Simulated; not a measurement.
# Sb2Na2Ti2O, PBE +U: a self-consistent calculation at fixed positions

Program: an electronic-structure code (development build), plane waves with its own PAW datasets. The cell is strained, with displaced atoms. It was generated, and needn't be a real material.

## Input

Lengths are in Å, energies in eV and positions fractional. Keys for the starting density, mixing and convergence are left out.

```yaml
crystal:
  lattice:
    - [0.023088, 4.270694, -0.013074]
    - [4.189312, 0.023088, 0.025556]
    - [2.05525, 2.172956, -8.668868]
  atoms:
    - { symbol: Sb, position: [0.123534, 0.104981, 0.752493] }
    - { symbol: Sb, position: [0.879204, 0.898657, 0.244902] }
    - { symbol: Na, position: [0.314185, 0.315209, 0.367619] }
    - { symbol: Na, position: [0.696683, 0.686661, 0.631106] }
    - { symbol: Ti, position: [0.514324, 0.016361, 0.990288] }
    - { symbol: Ti, position: [0.029884, 0.491812, 0.997376] }
    - { symbol: O, position: [0.499674, 0.494215, 0.99773] }
kpoints:
  mp_grid: { grid: [4, 5, 2], shift: [0.5, 0.0, 0.0] }
magnetization:
  spin_polarized: true
scf:
  occupations: { method: fermi_dirac, width: 0.1116 }
hamiltonian:
  pseudopotentials: { kind: paw }
  xc: pbe
  hubbard:
    projectors: all-electron-ortho-atomic
    sites:
      - { species: Ti, l: d, u_eff: 4.13 }
      - { species: O, l: p, u_eff: 2.51 }
total_charge: -1
basis:
  ecutwfc: 420
```

## Result

- Free energy: -21497.9197 eV per cell, -3071.1314 eV per atom (its zero depends on the PAW datasets)
- Energy extrapolated to zero smearing: -21497.9107 eV per cell
- Valence electrons: 79
- k-points at the start of the run: 20
- Spin: collinear
- Total spin moment of the cell: about 1.0 μB

Electrons near each atom are the smooth valence density's integral over a sphere (radii in Å: Sb 1.40, Na 1.40, Ti 1.40, O 0.95). The spheres may overlap, only waves up to 11 Å⁻¹ are summed, and the values aren't ionic charges. The spin moments are the program's own, from other spheres that don't overlap.

| Atom | Electrons | Spin moment, μB |
|---|---|---|
| Sb 1 | 13.36 | 0.01 |
| Sb 2 | 13.32 | 0.02 |
| Na 3 | 8.30 | 0.01 |
| Na 4 | 8.30 | 0.01 |
| Ti 5 | 10.89 | -0.66 |
| Ti 6 | 11.00 | 1.14 |
| O 7 | 5.80 | 0.03 |

Long-wave Fourier components of the smooth valence density, as its integral over the cell times exp(-iG·r), in electrons:

| h k l | d, Å | Re | Im |
|---|---|---|---|
| 0 0 1 | 8.675 | 17.2 | 0.89 |
| 0 0 2 | 4.337 | -0.87 | 1.18 |
| 1 0 1 | 4.153 | 4.18 | -1.18 |
| 1 0 0 | 4.141 | 5.57 | -0.86 |
| 0 1 0 | 4.083 | 6.71 | -1.75 |
| 0 1 1 | 4.061 | 2.55 | -1.28 |
| 1 0 2 | 3.446 | -5.06 | -2.12 |
| 1 0 -1 | 3.425 | -5.23 | -0.67 |
| 0 1 -1 | 3.412 | -3.41 | -1.62 |
| 0 1 2 | 3.373 | -6.68 | -0.89 |
| 1 1 1 | 3.007 | 21.0 | 1.40 |
| 1 -1 0 | 2.974 | 21.0 | 1.16 |
| 0 0 3 | 2.892 | 27.6 | 1.92 |
| 1 1 0 | 2.845 | -16.0 | 2.79 |

This state isn't known to be the ground state.
